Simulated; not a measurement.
# Ho2Cs2Se6Zn2, a composed functional: a self-consistent calculation at fixed positions

Program: an electronic-structure code (development build), plane waves with its own PAW datasets. The cell is a known structure type with other elements put in, at an estimated volume. It was generated, and needn't be a real material.

## Input

Lengths are in Å, energies in eV and positions fractional. Keys for the starting density, mixing and convergence are left out.

```yaml
crystal:
  lattice:
    - [4.11637692, 0.0, 0.0]
    - [2.05818846, -7.93636284, 0.0]
    - [0.0, 0.0, -10.85062523]
  atoms:
    - { symbol: Ho, position: [0.0, 0.0, 0.0] }
    - { symbol: Ho, position: [0.0, 0.0, 0.5] }
    - { symbol: Cs, position: [0.7413, 0.5174, 0.75] }
    - { symbol: Cs, position: [0.2587, 0.4826, 0.25] }
    - { symbol: Se, position: [0.38229, 0.23542, 0.94409] }
    - { symbol: Se, position: [0.61771, 0.76458, 0.44409] }
    - { symbol: Se, position: [0.61771, 0.76458, 0.05591] }
    - { symbol: Se, position: [0.38229, 0.23542, 0.55591] }
    - { symbol: Se, position: [0.05456, 0.89088, 0.75] }
    - { symbol: Se, position: [0.94544, 0.10912, 0.25] }
    - { symbol: Zn, position: [0.45985, 0.0803, 0.75] }
    - { symbol: Zn, position: [0.54015, 0.9197, 0.25] }
kpoints:
  mp_grid: { grid: [5, 3, 2], shift: [0.5, 0.5, 0.5] }
magnetization:
  spin_polarized: false
scf:
  occupations: { method: fermi_dirac }
  lower_state_search: "off"
hamiltonian:
  pseudopotentials: { kind: paw }
  xc: { exchange: { slater: 0.18, pbe: 0.82 }, correlation: lyp }
basis:
  ecutwfc: 420
```

## Result

- Free energy: -73054.6704 eV per cell, -6087.8892 eV per atom (its zero depends on the PAW datasets)
- Energy extrapolated to zero smearing: -73053.9740 eV per cell
- Valence electrons: 180
- k-points at the start of the run: 8
- Spin: not polarised

Electrons near each atom are the smooth valence density's integral over a sphere (radii in Å: Ho 1.40, Cs 1.40, Se 1.40, Zn 1.40). The spheres may overlap, only waves up to 11 Å⁻¹ are summed, and the values aren't ionic charges.

| Atom | Electrons |
|---|---|
| Ho 1 | 18.92 |
| Ho 2 | 18.92 |
| Cs 3 | 6.67 |
| Cs 4 | 6.67 |
| Se 5 | 15.08 |
| Se 6 | 15.08 |
| Se 7 | 15.08 |
| Se 8 | 15.08 |
| Se 9 | 15.11 |
| Se 10 | 15.11 |
| Zn 11 | 11.35 |
| Zn 12 | 11.35 |

Long-wave Fourier components of the smooth valence density, as its integral over the cell times exp(-iG·r), in electrons:

| h k l | d, Å | Re | Im |
|---|---|---|---|
| 0 1 0 | 7.936 | 72.3 | 0.00 |
| 0 1 1 | 6.406 | 10.6 | 0.00 |
| 0 1 -1 | 6.406 | -10.6 | 0.00 |
| 0 0 2 | 5.425 | 17.3 | 0.00 |
| 0 1 2 | 4.479 | 9.47 | 0.00 |
| 0 1 -2 | 4.479 | 9.47 | 0.00 |
| 1 0 0 | 3.985 | -0.95 | 0.00 |
| 1 1 0 | 3.985 | -0.95 | 0.00 |
| 0 2 0 | 3.968 | 5.80 | 0.00 |
| 1 0 1 | 3.740 | 15.9 | 0.00 |
| 1 0 -1 | 3.740 | -15.9 | 0.00 |
| 1 1 1 | 3.740 | -15.9 | 0.00 |
| 1 1 -1 | 3.740 | 15.9 | 0.00 |
| 0 2 1 | 3.727 | -3.54 | 0.00 |

This state isn't known to be the ground state.
